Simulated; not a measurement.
# DyRh3, a composed functional: a self-consistent calculation at fixed positions

Program: an electronic-structure code (development build), plane waves with its own PAW datasets. The system is an isolated atom, molecule or cluster in a periodic box.

## Input

Lengths are in Å, energies in eV and positions fractional. Keys for the starting density, mixing and convergence are left out.

```yaml
crystal:
  lattice:
    - [12.863637, 0.0, 0.0]
    - [0.0, 12.863637, 0.0]
    - [0.0, 0.0, 12.863637]
  atoms:
    - { symbol: Dy, position: [0.5, 0.5, 0.5] }
    - { symbol: Rh, position: [0.342896229, 0.5, 0.657103771] }
    - { symbol: Rh, position: [0.342896229, 0.657103771, 0.5] }
    - { symbol: Rh, position: [0.657103771, 0.5, 0.657103771] }
kpoints:
  mp_grid: { grid: [1, 1, 1], shift: [0.0, 0.0, 0.0] }
magnetization:
  spin_polarized: false
scf:
  occupations: { method: fermi_dirac }
  lower_state_search: standard
hamiltonian:
  pseudopotentials: { kind: paw }
  xc: { exchange: r2scan, correlation: pbe }
total_charge: 1
basis:
  ecutwfc: 500
```

## Result

- Free energy: -29838.0488 eV per cell, -7459.5122 eV per atom (its zero depends on the PAW datasets)
- Energy extrapolated to zero smearing: -29837.6396 eV per cell
- Valence electrons: 70
- k-points at the start of the run: 1
- Spin: not polarised

Electrons near each atom are the smooth valence density's integral over a sphere (radii in Å: Dy 1.40, Rh 1.40). The spheres may overlap, only waves up to 11 Å⁻¹ are summed, and the values aren't ionic charges.

| Atom | Electrons |
|---|---|
| Dy 1 | 17.75 |
| Rh 2 | 15.80 |
| Rh 3 | 15.82 |
| Rh 4 | 15.83 |

Long-wave Fourier components of the smooth valence density, as its integral over the cell times exp(-iG·r), in electrons:

| h k l | d, Å | Re | Im |
|---|---|---|---|
| 0 0 1 | 12.864 | -53.5 | 27.5 |
| 0 1 0 | 12.864 | -60.8 | 13.8 |
| 1 0 0 | 12.864 | -46.2 | -13.8 |
| 0 1 1 | 9.096 | 44.9 | -40.2 |
| 0 1 -1 | 9.096 | 45.1 | 13.4 |
| 1 0 1 | 9.096 | 37.1 | -1.57 |
| 1 0 -1 | 9.096 | 37.0 | 28.4 |
| 1 1 0 | 9.096 | 52.1 | 0.02 |
| 1 -1 0 | 9.096 | 29.9 | 15.0 |
| 1 1 1 | 7.427 | -43.0 | 14.6 |
| 1 1 -1 | 7.427 | -43.1 | -14.7 |
| 1 -1 1 | 7.427 | -21.5 | -0.10 |
| 1 -1 -1 | 7.427 | -21.5 | -29.1 |
| 0 0 2 | 6.432 | 21.0 | -28.4 |

This state isn't known to be the ground state.
